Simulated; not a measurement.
# O6Ba2YRh, PBE: a self-consistent calculation at fixed positions

Program: an electronic-structure code (development build), plane waves with its own PAW datasets. The cell is a known structure type with other elements put in, then strained and with its atoms displaced. It was generated, and needn't be a real material.

## Input

Lengths are in Å, energies in eV and positions fractional. Keys for the starting density, mixing and convergence are left out.

```yaml
crystal:
  lattice:
    - [0.068522, 4.324015, 4.280799]
    - [4.190155, 0.109717, 4.239604]
    - [4.236319, 4.328983, 0.063553]
  atoms:
    - { symbol: O, position: [0.725303, 0.272894, 0.252345] }
    - { symbol: O, position: [0.253306, 0.753648, 0.250811] }
    - { symbol: O, position: [0.247635, 0.741353, 0.725333] }
    - { symbol: O, position: [0.744051, 0.258554, 0.734346] }
    - { symbol: O, position: [0.253341, 0.276635, 0.740654] }
    - { symbol: O, position: [0.741026, 0.735851, 0.243726] }
    - { symbol: Ba, position: [0.254876, 0.248003, 0.241618] }
    - { symbol: Ba, position: [0.746722, 0.762276, 0.740209] }
    - { symbol: "Y", position: [0.972829, 0.001511, 0.001685] }
    - { symbol: Rh, position: [0.509338, 0.478942, 0.50964] }
kpoints:
  mp_grid: { grid: [4, 4, 4], shift: [0.5, 0.5, 0.5] }
magnetization:
  spin_polarized: false
scf:
  occupations: { method: fermi_dirac }
  lower_state_search: "off"
hamiltonian:
  pseudopotentials: { kind: paw }
  xc: pbe
basis:
  ecutwfc: 420
```

## Result

- Free energy: -25562.9362 eV per cell, -2556.2936 eV per atom (its zero depends on the PAW datasets)
- Energy extrapolated to zero smearing: -25562.8033 eV per cell
- Valence electrons: 84
- k-points at the start of the run: 32
- Spin: not polarised

Electrons near each atom are the smooth valence density's integral over a sphere (radii in Å: O 0.95, Ba 1.40, Y 1.40, Rh 1.40). The spheres may overlap, only waves up to 11 Å⁻¹ are summed, and the values aren't ionic charges.

| Atom | Electrons |
|---|---|
| O 1 | 5.65 |
| O 2 | 5.57 |
| O 3 | 5.62 |
| O 4 | 5.67 |
| O 5 | 5.62 |
| O 6 | 5.65 |
| Ba 7 | 7.35 |
| Ba 8 | 7.35 |
| Y 9 | 9.28 |
| Rh 10 | 16.66 |

Long-wave Fourier components of the smooth valence density, as its integral over the cell times exp(-iG·r), in electrons:

| h k l | d, Å | Re | Im |
|---|---|---|---|
| 1 1 1 | 4.972 | -9.87 | 0.79 |
| 0 0 1 | 4.875 | -7.49 | 0.58 |
| 1 0 0 | 4.865 | -7.79 | 2.02 |
| 0 1 0 | 4.804 | -7.81 | -1.68 |
| 1 0 1 | 4.269 | 19.4 | 0.78 |
| 1 1 0 | 4.227 | 19.7 | 2.87 |
| 0 1 1 | 4.178 | 19.7 | 0.44 |
| 2 1 1 | 3.042 | 13.5 | 2.46 |
| 1 1 2 | 3.027 | 13.9 | -0.71 |
| 1 2 1 | 2.979 | 13.8 | 1.49 |
| 0 1 -1 | 2.968 | 13.2 | 1.92 |
| 1 0 -1 | 2.964 | 13.3 | 0.37 |
| 1 -1 0 | 2.946 | 13.0 | -1.90 |
| 2 1 2 | 2.606 | -6.34 | 2.04 |

This state isn't known to be the ground state.
